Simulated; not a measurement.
# Cl8Na2W3, PBE: a self-consistent calculation at fixed positions

Program: an electronic-structure code (development build), plane waves with its own PAW datasets. The cell is a known structure type with other elements put in, then strained and with its atoms displaced. It was generated, and needn't be a real material.

## Input

Lengths are in Å, energies in eV and positions fractional. Keys for the starting density, mixing and convergence are left out.

```yaml
crystal:
  lattice:
    - [7.087696, 0.024249, 0.21139]
    - [-3.522848, 6.238566, -0.073607]
    - [-3.332131, 2.107321, 6.736615]
  atoms:
    - { symbol: Cl, position: [0.38666, 0.573519, 0.239442] }
    - { symbol: Cl, position: [0.08808, 0.895696, 0.779074] }
    - { symbol: Cl, position: [0.094676, 0.440437, 0.761476] }
    - { symbol: Cl, position: [0.601291, 0.89311, 0.774027] }
    - { symbol: Na, position: [0.133974, 0.828177, 0.488645] }
    - { symbol: Na, position: [0.851566, 0.182722, 0.514523] }
    - { symbol: Cl, position: [0.603287, 0.411505, 0.803864] }
    - { symbol: Cl, position: [0.886389, 0.596687, 0.223193] }
    - { symbol: Cl, position: [0.411335, 0.102544, 0.210633] }
    - { symbol: Cl, position: [0.922118, 0.104966, 0.196181] }
    - { symbol: W, position: [0.507466, 0.965454, 0.991913] }
    - { symbol: W, position: [0.036793, 0.534035, 0.972493] }
    - { symbol: W, position: [0.47438, 0.521968, 0.979389] }
kpoints:
  mp_grid: { grid: [3, 3, 3], shift: [0.0, 0.0, 0.0] }
magnetization:
  spin_polarized: false
scf:
  occupations: { method: fermi_dirac }
  lower_state_search: "off"
hamiltonian:
  pseudopotentials: { kind: paw }
  xc: pbe
basis:
  ecutwfc: 420
```

## Result

- Free energy: -42768.0391 eV per cell, -3289.8492 eV per atom (its zero depends on the PAW datasets)
- Energy extrapolated to zero smearing: -42767.8418 eV per cell
- Valence electrons: 116
- k-points at the start of the run: 14
- Spin: not polarised

Electrons near each atom are the smooth valence density's integral over a sphere (radii in Å: Cl 1.28, Na 1.40, W 1.40). The spheres may overlap, only waves up to 11 Å⁻¹ are summed, and the values aren't ionic charges.

| Atom | Electrons |
|---|---|
| Cl 1 | 6.27 |
| Cl 2 | 6.37 |
| Cl 3 | 6.45 |
| Cl 4 | 6.41 |
| Na 5 | 8.31 |
| Na 6 | 8.23 |
| Cl 7 | 6.27 |
| Cl 8 | 6.22 |
| Cl 9 | 6.22 |
| Cl 10 | 6.23 |
| W 11 | 12.19 |
| W 12 | 12.46 |
| W 13 | 12.34 |

Long-wave Fourier components of the smooth valence density, as its integral over the cell times exp(-iG·r), in electrons:

| h k l | d, Å | Re | Im |
|---|---|---|---|
| 0 0 1 | 6.822 | 29.3 | 4.40 |
| 1 0 0 | 6.008 | -0.83 | -3.27 |
| 0 1 0 | 5.961 | -6.18 | 7.25 |
| 1 -1 -1 | 5.809 | -1.75 | 8.54 |
| 1 -1 0 | 5.379 | -17.5 | 5.05 |
| 0 1 1 | 5.358 | -19.2 | 2.56 |
| 1 0 -1 | 5.159 | -19.9 | -3.39 |
| 1 0 1 | 4.056 | -19.8 | -2.10 |
| 0 1 -1 | 3.940 | -12.5 | 6.79 |
| 1 -1 -2 | 3.844 | -17.6 | 5.55 |
| 1 1 0 | 3.601 | 6.00 | 3.72 |
| 1 -2 -1 | 3.581 | 7.14 | 2.19 |
| 2 -1 -1 | 3.539 | 5.80 | 4.83 |
| 1 -1 1 | 3.482 | -3.95 | 1.98 |

This state isn't known to be the ground state.
